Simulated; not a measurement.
# Ba2Si2Zn2, PBE: a self-consistent calculation at fixed positions

Program: an electronic-structure code (development build), plane waves with its own PAW datasets. The cell matches entry 1527803 of the Crystallography Open Database, at 1.008 times its volume per atom.

## Input

Lengths are in Å, energies in eV and positions fractional. Keys for the starting density, mixing and convergence are left out.

```yaml
crystal:
  lattice:
    - [2.199076, 3.808907, 0.0]
    - [-2.199076, 3.808907, 0.0]
    - [0.0, 0.0, 9.707613]
  atoms:
    - { symbol: Ba, position: [0.0, 0.0, 0.0] }
    - { symbol: Ba, position: [0.0, 0.0, 0.5] }
    - { symbol: Si, position: [0.3333, 0.3334, 0.25] }
    - { symbol: Si, position: [0.6666, 0.6667, 0.75] }
    - { symbol: Zn, position: [0.3333, 0.3334, 0.75] }
    - { symbol: Zn, position: [0.6666, 0.6667, 0.25] }
kpoints:
  mp_grid: { grid: [5, 5, 2], shift: [0.0, 0.0, 0.0] }
magnetization:
  spin_polarized: false
scf:
  occupations: { method: fermi_dirac }
  lower_state_search: "off"
hamiltonian:
  pseudopotentials: { kind: paw }
  xc: pbe
basis:
  ecutwfc: 420
```

## Result

- Free energy: -19811.0865 eV per cell, -3301.8478 eV per atom (its zero depends on the PAW datasets)
- Energy extrapolated to zero smearing: -19811.0478 eV per cell
- Valence electrons: 52
- k-points at the start of the run: 18
- Spin: not polarised

Electrons near each atom are the smooth valence density's integral over a sphere (radii in Å: Ba 1.40, Si 1.40, Zn 1.40). The spheres may overlap, only waves up to 11 Å⁻¹ are summed, and the values aren't ionic charges.

| Atom | Electrons |
|---|---|
| Ba 1 | 7.39 |
| Ba 2 | 7.39 |
| Si 3 | 3.22 |
| Si 4 | 3.22 |
| Zn 5 | 11.29 |
| Zn 6 | 11.29 |

Long-wave Fourier components of the smooth valence density, as its integral over the cell times exp(-iG·r), in electrons:

| h k l | d, Å | Re | Im |
|---|---|---|---|
| 0 0 2 | 4.854 | -13.2 | 0.00 |
| 0 1 0 | 3.809 | -1.54 | 0.00 |
| 1 0 0 | 3.809 | -1.54 | 0.00 |
| 1 1 0 | 3.809 | -1.53 | 0.00 |
| 0 1 1 | 3.546 | 13.0 | 0.00 |
| 0 1 -1 | 3.546 | -13.0 | 0.00 |
| 1 0 1 | 3.546 | 13.0 | 0.00 |
| 1 0 -1 | 3.546 | -13.0 | 0.00 |
| 1 1 1 | 3.546 | -13.0 | 0.00 |
| 1 1 -1 | 3.546 | 13.0 | 0.00 |
| 0 1 2 | 2.997 | 16.3 | 0.00 |
| 0 1 -2 | 2.997 | 16.3 | 0.00 |
| 1 0 2 | 2.997 | 16.3 | 0.00 |
| 1 0 -2 | 2.997 | 16.3 | 0.00 |

This state isn't known to be the ground state.
